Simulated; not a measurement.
# Mo2S4, a composed functional: a self-consistent calculation at fixed positions

Program: an electronic-structure code (development build), plane waves with its own PAW datasets. The cell is a known structure type with other elements put in, at an estimated volume. It was generated, and needn't be a real material.

## Input

Lengths are in Å, energies in eV and positions fractional. Keys for the starting density, mixing and convergence are left out.

```yaml
crystal:
  lattice:
    - [5.8656859, 0.0, 0.0]
    - [0.0, 5.8656859, 0.0]
    - [0.0, 0.0, 3.40471901]
  atoms:
    - { symbol: Mo, position: [0.0, 0.0, 0.0], spin: 2.0 }
    - { symbol: Mo, position: [0.5, 0.5, 0.5], spin: 2.0 }
    - { symbol: S, position: [0.3018, 0.3018, 0.0], spin: 0.0 }
    - { symbol: S, position: [0.1982, 0.8018, 0.5], spin: 0.0 }
    - { symbol: S, position: [0.6982, 0.6982, 0.0], spin: 0.0 }
    - { symbol: S, position: [0.8018, 0.1982, 0.5], spin: 0.0 }
kpoints:
  mp_grid: { grid: [3, 3, 5], shift: [0, 0, 0] }
magnetization:
  spin_polarized: true
scf:
  occupations: { method: fermi_dirac }
hamiltonian:
  pseudopotentials: { kind: paw }
  xc:
    exchange: pbe
    correlation: pbe
    exx: { coeff: 0.363, omega: 0.283 }
basis:
  ecutwfc: 420
```

## Result

- Free energy: -13531.3696 eV per cell, -2255.2283 eV per atom (its zero depends on the PAW datasets)
- Energy extrapolated to zero smearing: -13531.3467 eV per cell
- Valence electrons: 52
- k-points at the start of the run: 9
- Spin: collinear
- Total spin moment of the cell: about 3.8 μB

Electrons near each atom are the smooth valence density's integral over a sphere (radii in Å: Mo 1.40, S 1.32). The spheres may overlap, only waves up to 11 Å⁻¹ are summed, and the values aren't ionic charges. The spin moments are the program's own, from other spheres that don't overlap.

| Atom | Electrons | Spin moment, μB |
|---|---|---|
| Mo 1 | 12.70 | 1.42 |
| Mo 2 | 12.70 | 1.42 |
| S 3 | 5.51 | -0.06 |
| S 4 | 5.51 | -0.06 |
| S 5 | 5.51 | -0.06 |
| S 6 | 5.51 | -0.06 |

Long-wave Fourier components of the smooth valence density, as its integral over the cell times exp(-iG·r), in electrons:

| h k l | d, Å | Re | Im |
|---|---|---|---|
| 1 1 0 | 4.148 | 21.3 | 0.00 |
| 1 -1 0 | 4.148 | 21.3 | 0.00 |
| 0 1 1 | 2.945 | 11.6 | 0.00 |
| 0 1 -1 | 2.945 | 11.6 | 0.00 |
| 1 0 1 | 2.945 | 11.6 | 0.00 |
| 1 0 -1 | 2.945 | 11.6 | 0.00 |
| 0 2 0 | 2.933 | 7.00 | 0.00 |
| 2 0 0 | 2.933 | 7.00 | 0.00 |
| 1 1 1 | 2.632 | -7.11 | 0.00 |
| 1 1 -1 | 2.632 | -7.11 | 0.00 |
| 1 -1 1 | 2.632 | 7.11 | 0.00 |
| 1 -1 -1 | 2.632 | 7.11 | 0.00 |
| 1 2 0 | 2.623 | 4.76 | 0.00 |
| 1 -2 0 | 2.623 | -4.76 | 0.00 |

This state isn't known to be the ground state.
